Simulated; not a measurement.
# Ir4Nd2, PBE: a self-consistent calculation at fixed positions

Program: an electronic-structure code (development build), plane waves with its own PAW datasets. The cell is strained, with displaced atoms. It was generated, and needn't be a real material.

## Input

Lengths are in Å, energies in eV and positions fractional. Keys for the starting density, mixing and convergence are left out.

```yaml
crystal:
  lattice:
    - [0.000754, 3.743921, 3.754351]
    - [3.723923, 0.015662, 3.739443]
    - [3.731265, 3.736355, 0.00832]
  atoms:
    - { symbol: Ir, position: [0.629822, 0.620353, 0.62947] }
    - { symbol: Ir, position: [0.135489, 0.625056, 0.62973] }
    - { symbol: Ir, position: [0.624216, 0.6341, 0.124743] }
    - { symbol: Ir, position: [0.626947, 0.122651, 0.620809] }
    - { symbol: Nd, position: [0.985904, 0.011419, 0.001568] }
    - { symbol: Nd, position: [0.268834, 0.23967, 0.234786] }
kpoints:
  mp_grid: { grid: [4, 4, 4], shift: [0.5, 0.0, 0.5] }
magnetization:
  spin_polarized: true
scf:
  occupations: { method: fermi_dirac }
hamiltonian:
  pseudopotentials: { kind: paw }
  xc: pbe
basis:
  ecutwfc: 420
```

## Result

- Free energy: -62407.0659 eV per cell, -10401.1777 eV per atom (its zero depends on the PAW datasets)
- Energy extrapolated to zero smearing: -62406.8760 eV per cell
- Valence electrons: 96
- k-points at the start of the run: 32
- Spin: collinear
- Total spin moment of the cell: about 6.0 μB

Electrons near each atom are the smooth valence density's integral over a sphere (radii in Å: Ir 1.40, Nd 1.40). The spheres may overlap, only waves up to 11 Å⁻¹ are summed, and the values aren't ionic charges. The spin moments are the program's own, from other spheres that don't overlap.

| Atom | Electrons | Spin moment, μB |
|---|---|---|
| Ir 1 | 16.26 | -0.16 |
| Ir 2 | 16.25 | -0.16 |
| Ir 3 | 16.27 | -0.16 |
| Ir 4 | 16.27 | -0.16 |
| Nd 5 | 11.78 | 3.13 |
| Nd 6 | 11.78 | 3.12 |

Long-wave Fourier components of the smooth valence density, as the integral over the cell of the density times exp(-iG·r), in electrons:

| h k l | d, Å | Re | Im |
|---|---|---|---|
| 1 1 1 | 4.321 | -10.1 | -8.02 |
| 1 0 0 | 4.320 | -10.4 | 9.61 |
| 0 0 1 | 4.309 | -7.72 | 9.19 |
| 0 1 0 | 4.297 | -7.94 | 8.66 |
| 1 1 0 | 3.743 | 0.13 | 0.58 |
| 1 0 1 | 3.732 | 0.51 | 0.82 |
| 0 1 1 | 3.727 | -0.09 | -2.05 |
| 2 1 1 | 2.651 | 10.9 | 1.80 |
| 1 0 -1 | 2.643 | 10.7 | -0.69 |
| 1 1 2 | 2.640 | 10.7 | 1.06 |
| 1 2 1 | 2.639 | 10.7 | -1.91 |
| 0 1 -1 | 2.635 | 10.7 | 0.86 |
| 1 -1 0 | 2.634 | 10.6 | 0.71 |
| 2 1 0 | 2.260 | 15.7 | 13.4 |

This state isn't known to be the ground state. An open f shell has many self-consistent states, and a run often ends in a higher one.
